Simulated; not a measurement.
# SbRhMn, a composed functional: a self-consistent calculation at fixed positions

Program: an electronic-structure code (development build), plane waves with its own PAW datasets. The cell matches entry 1538780 of the Crystallography Open Database, at 0.977 times its volume per atom.

## Input

Lengths are in Å, energies in eV and positions fractional. Keys for the starting density, mixing and convergence are left out.

```yaml
crystal:
  lattice:
    - [0.0, 3.048865, 3.048865]
    - [3.048865, 0.0, 3.048865]
    - [3.048865, 3.048865, 0.0]
  atoms:
    - { symbol: Sb, position: [0.0, 0.0, 0.0] }
    - { symbol: Rh, position: [0.25, 0.25, 0.25] }
    - { symbol: Mn, position: [0.5, 0.5, 0.5] }
kpoints:
  mp_grid: { grid: [3, 3, 3], shift: [0, 0, 0] }
magnetization:
  spin_polarized: false
scf:
  occupations: { method: fermi_dirac }
hamiltonian:
  pseudopotentials: { kind: paw }
  xc:
    exchange: pbe
    correlation: pbe
    exx: { coeff: 0.283, omega: 0.291 }
basis:
  ecutwfc: 420
```

## Result

The hybrid ran on the mesh above. Its free energy and density were then corrected to a 5×5×5 mesh, by adding the change that a PBE run showed between the two meshes.

- Free energy: -16789.7764 eV per cell, -5596.5921 eV per atom (its zero depends on the PAW datasets)
- Valence electrons: 47
- k-points at the start of the run: 4
- Spin: not polarised

Electrons near each atom are the smooth valence density's integral over a sphere (radii in Å: Sb 1.40, Rh 1.40, Mn 1.40). The spheres may overlap, only waves up to 11 Å⁻¹ are summed, and the values aren't ionic charges.

| Atom | Electrons |
|---|---|
| Sb 1 | 13.21 |
| Rh 2 | 16.57 |
| Mn 3 | 14.22 |

Long-wave Fourier components of the smooth valence density, as its integral over the cell times exp(-iG·r), in electrons:

| h k l | d, Å | Re | Im |
|---|---|---|---|
| 0 0 1 | 3.521 | -1.32 | -12.1 |
| 0 1 0 | 3.521 | -1.32 | -12.1 |
| 1 0 0 | 3.521 | -1.32 | -12.1 |
| 1 1 1 | 3.521 | -1.32 | 12.1 |
| 0 1 1 | 3.049 | 8.54 | 0.00 |
| 1 0 1 | 3.049 | 8.54 | 0.00 |
| 1 1 0 | 3.049 | 8.54 | 0.00 |
| 0 1 -1 | 2.156 | 21.8 | 0.00 |
| 1 0 -1 | 2.156 | 21.8 | 0.00 |
| 1 1 2 | 2.156 | 21.8 | 0.00 |
| 1 -1 0 | 2.156 | 21.8 | 0.00 |
| 1 2 1 | 2.156 | 21.8 | 0.00 |
| 2 1 1 | 2.156 | 21.8 | 0.00 |
| 0 1 2 | 1.839 | -1.61 | 5.65 |

This state isn't known to be the ground state.
